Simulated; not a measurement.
# Sn2Sr2, PBE: a self-consistent calculation at fixed positions

Program: an electronic-structure code (development build), plane waves with its own PAW datasets. The cell matches entry 1541229 of the Crystallography Open Database, at 0.981 times its volume per atom.

## Input

Lengths are in Å, energies in eV and positions fractional. Keys for the starting density, mixing and convergence are left out.

```yaml
crystal:
  lattice:
    - [5.03135, 0.0, 0.0]
    - [2.515675, -5.981187, 0.0]
    - [0.0, 0.0, -4.465025]
  atoms:
    - { symbol: Sn, position: [0.423, 0.154, 0.75] }
    - { symbol: Sn, position: [0.577, 0.846, 0.25] }
    - { symbol: Sr, position: [0.137, 0.726, 0.75] }
    - { symbol: Sr, position: [0.863, 0.274, 0.25] }
kpoints:
  mp_grid: { grid: [4, 3, 4], shift: [0.0, 0.0, 0.5] }
magnetization:
  spin_polarized: false
scf:
  occupations: { method: fermi_dirac }
  lower_state_search: "off"
hamiltonian:
  pseudopotentials: { kind: paw }
  xc: pbe
basis:
  ecutwfc: 420
```

## Result

- Free energy: -19139.6302 eV per cell, -4784.9076 eV per atom (its zero depends on the PAW datasets)
- Energy extrapolated to zero smearing: -19139.6070 eV per cell
- Valence electrons: 48
- k-points at the start of the run: 14
- Spin: not polarised

Electrons near each atom are the smooth valence density's integral over a sphere (radii in Å: Sn 1.40, Sr 1.40). The spheres may overlap, only waves up to 11 Å⁻¹ are summed, and the values aren't ionic charges.

| Atom | Electrons |
|---|---|
| Sn 1 | 12.34 |
| Sn 2 | 12.34 |
| Sr 3 | 8.03 |
| Sr 4 | 8.03 |

Long-wave Fourier components of the smooth valence density, as its integral over the cell times exp(-iG·r), in electrons:

| h k l | d, Å | Re | Im |
|---|---|---|---|
| 0 1 0 | 5.981 | 11.3 | 0.00 |
| 1 0 0 | 4.638 | -10.4 | 0.00 |
| 1 1 0 | 4.638 | -10.4 | 0.00 |
| 0 1 1 | 3.578 | 4.70 | 0.00 |
| 0 1 -1 | 3.578 | -4.70 | 0.00 |
| 1 0 1 | 3.217 | 15.6 | 0.00 |
| 1 0 -1 | 3.217 | -15.6 | 0.00 |
| 1 1 1 | 3.217 | -15.6 | 0.00 |
| 1 1 -1 | 3.217 | 15.6 | 0.00 |
| 1 2 0 | 3.125 | -10.2 | 0.00 |
| 1 -1 0 | 3.125 | -10.2 | 0.00 |
| 0 2 0 | 2.991 | -14.8 | 0.00 |
| 1 2 1 | 2.560 | -17.8 | 0.00 |
| 1 2 -1 | 2.560 | 17.8 | 0.00 |

This state isn't known to be the ground state.
